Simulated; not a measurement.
# In4N4, PBE: a self-consistent calculation at fixed positions

Program: an electronic-structure code (development build), plane waves with its own PAW datasets. The cell is disordered. It was generated, and needn't be a real material.

## Input

Lengths are in Å, energies in eV and positions fractional. Keys for the starting density, mixing and convergence are left out.

```yaml
crystal:
  lattice:
    - [5.307076, 0.613299, 1.126332]
    - [0.162879, 4.649728, -1.556707]
    - [0.503157, 0.435924, 5.501535]
  atoms:
    - { symbol: In, position: [0.208635, 0.016613, 0.140236] }
    - { symbol: In, position: [0.762302, 0.359523, 0.543056] }
    - { symbol: In, position: [0.708961, 0.231778, 0.036315] }
    - { symbol: In, position: [0.236121, 0.208336, 0.670391] }
    - { symbol: "N", position: [0.619613, 0.725411, 0.317361] }
    - { symbol: "N", position: [0.3577, 0.689332, 0.716198] }
    - { symbol: "N", position: [0.712214, 0.715912, 0.94436] }
    - { symbol: "N", position: [0.678547, 0.886751, 0.649697] }
kpoints:
  mp_grid: { grid: [4, 4, 4], shift: [0.5, 0.5, 0.5] }
magnetization:
  spin_polarized: false
scf:
  occupations: { method: fermi_dirac }
  lower_state_search: "off"
hamiltonian:
  pseudopotentials: { kind: paw }
  xc: pbe
basis:
  ecutwfc: 420
```

## Result

- Free energy: -23914.0732 eV per cell, -2989.2592 eV per atom (its zero depends on the PAW datasets)
- Energy extrapolated to zero smearing: -23914.0051 eV per cell
- Valence electrons: 72
- k-points at the start of the run: 32
- Spin: not polarised

Electrons near each atom are the smooth valence density's integral over a sphere (radii in Å: In 1.40, N 1.02). The spheres may overlap, only waves up to 11 Å⁻¹ are summed, and the values aren't ionic charges.

| Atom | Electrons |
|---|---|
| In 1 | 11.44 |
| In 2 | 11.52 |
| In 3 | 11.49 |
| In 4 | 11.43 |
| N 5 | 4.37 |
| N 6 | 4.44 |
| N 7 | 4.44 |
| N 8 | 4.43 |

Long-wave Fourier components of the smooth valence density, as the integral over the cell of the density times exp(-iG·r), in electrons:

| h k l | d, Å | Re | Im |
|---|---|---|---|
| 1 0 0 | 5.141 | -7.06 | 7.71 |
| 0 0 1 | 5.082 | 0.59 | 6.82 |
| 0 1 0 | 4.707 | 7.44 | -13.5 |
| 1 0 1 | 4.414 | 2.16 | -2.27 |
| 0 1 -1 | 4.048 | 6.01 | 7.00 |
| 1 1 0 | 3.779 | 2.37 | -19.3 |
| 1 -1 1 | 3.399 | -8.96 | -1.84 |
| 1 -1 0 | 3.229 | 1.68 | -5.92 |
| 1 0 -1 | 3.135 | -1.81 | 1.30 |
| 1 1 1 | 3.067 | 1.06 | -2.56 |
| 0 1 1 | 3.062 | 10.4 | -3.46 |
| 1 1 -1 | 2.999 | 8.35 | 9.20 |
| 2 0 1 | 2.676 | -6.84 | -10.1 |
| 1 0 2 | 2.651 | -6.18 | 16.6 |

This state isn't known to be the ground state.
